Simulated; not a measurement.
# RbClO4, PBE: a self-consistent calculation at fixed positions

Program: an electronic-structure code (development build), plane waves with its own PAW datasets. The cell is strained, with displaced atoms. It was generated, and needn't be a real material.

## Input

Lengths are in Å, energies in eV and positions fractional. Keys for the starting density, mixing and convergence are left out.

```yaml
crystal:
  lattice:
    - [-0.042236, 3.829207, 4.040692]
    - [3.931936, 0.025065, 3.973391]
    - [3.889565, 3.719536, 0.067436]
  atoms:
    - { symbol: Rb, position: [0.502133, 0.4799, 0.490109] }
    - { symbol: Cl, position: [0.008036, 0.007362, 0.985223] }
    - { symbol: O, position: [0.145975, 0.124821, 0.123617] }
    - { symbol: O, position: [0.620743, 0.134922, 0.111344] }
    - { symbol: O, position: [0.132496, 0.119653, 0.614938] }
    - { symbol: O, position: [0.14631, 0.618688, 0.134187] }
kpoints:
  mp_grid: { grid: [4, 4, 4], shift: [0.0, 0.5, 0.5] }
magnetization:
  spin_polarized: false
scf:
  occupations: { method: fermi_dirac, width: 0.0699 }
  lower_state_search: "off"
hamiltonian:
  pseudopotentials: { kind: paw }
  xc: pbe
basis:
  ecutwfc: 420
```

## Result

- Free energy: -6606.8019 eV per cell, -1101.1337 eV per atom (its zero depends on the PAW datasets)
- Energy extrapolated to zero smearing: -6606.8016 eV per cell
- Valence electrons: 40
- k-points at the start of the run: 32
- Spin: not polarised

Electrons near each atom are the smooth valence density's integral over a sphere (radii in Å: Rb 1.40, Cl 1.28, O 0.95). The spheres may overlap, only waves up to 11 Å⁻¹ are summed, and the values aren't ionic charges.

| Atom | Electrons |
|---|---|
| Rb 1 | 7.44 |
| Cl 2 | 7.19 |
| O 3 | 5.44 |
| O 4 | 5.43 |
| O 5 | 5.56 |
| O 6 | 5.47 |

Long-wave Fourier components of the smooth valence density, as its integral over the cell times exp(-iG·r), in electrons:

| h k l | d, Å | Re | Im |
|---|---|---|---|
| 1 0 0 | 4.573 | 4.69 | -8.81 |
| 1 1 1 | 4.505 | 5.79 | 6.56 |
| 0 1 0 | 4.467 | 5.75 | -8.61 |
| 0 0 1 | 4.400 | 5.88 | -7.44 |
| 1 1 0 | 3.971 | 9.73 | 0.25 |
| 0 1 1 | 3.931 | 9.45 | 1.19 |
| 1 0 1 | 3.760 | 7.21 | 0.46 |
| 1 2 1 | 2.795 | 6.20 | 2.26 |
| 1 0 -1 | 2.793 | 6.25 | -0.84 |
| 2 1 1 | 2.779 | 6.15 | 0.05 |
| 1 -1 0 | 2.747 | 6.10 | -1.02 |
| 1 1 2 | 2.688 | 5.70 | 0.77 |
| 0 1 -1 | 2.684 | 5.81 | -1.02 |
| 2 1 0 | 2.409 | -6.35 | -5.61 |

This state isn't known to be the ground state.
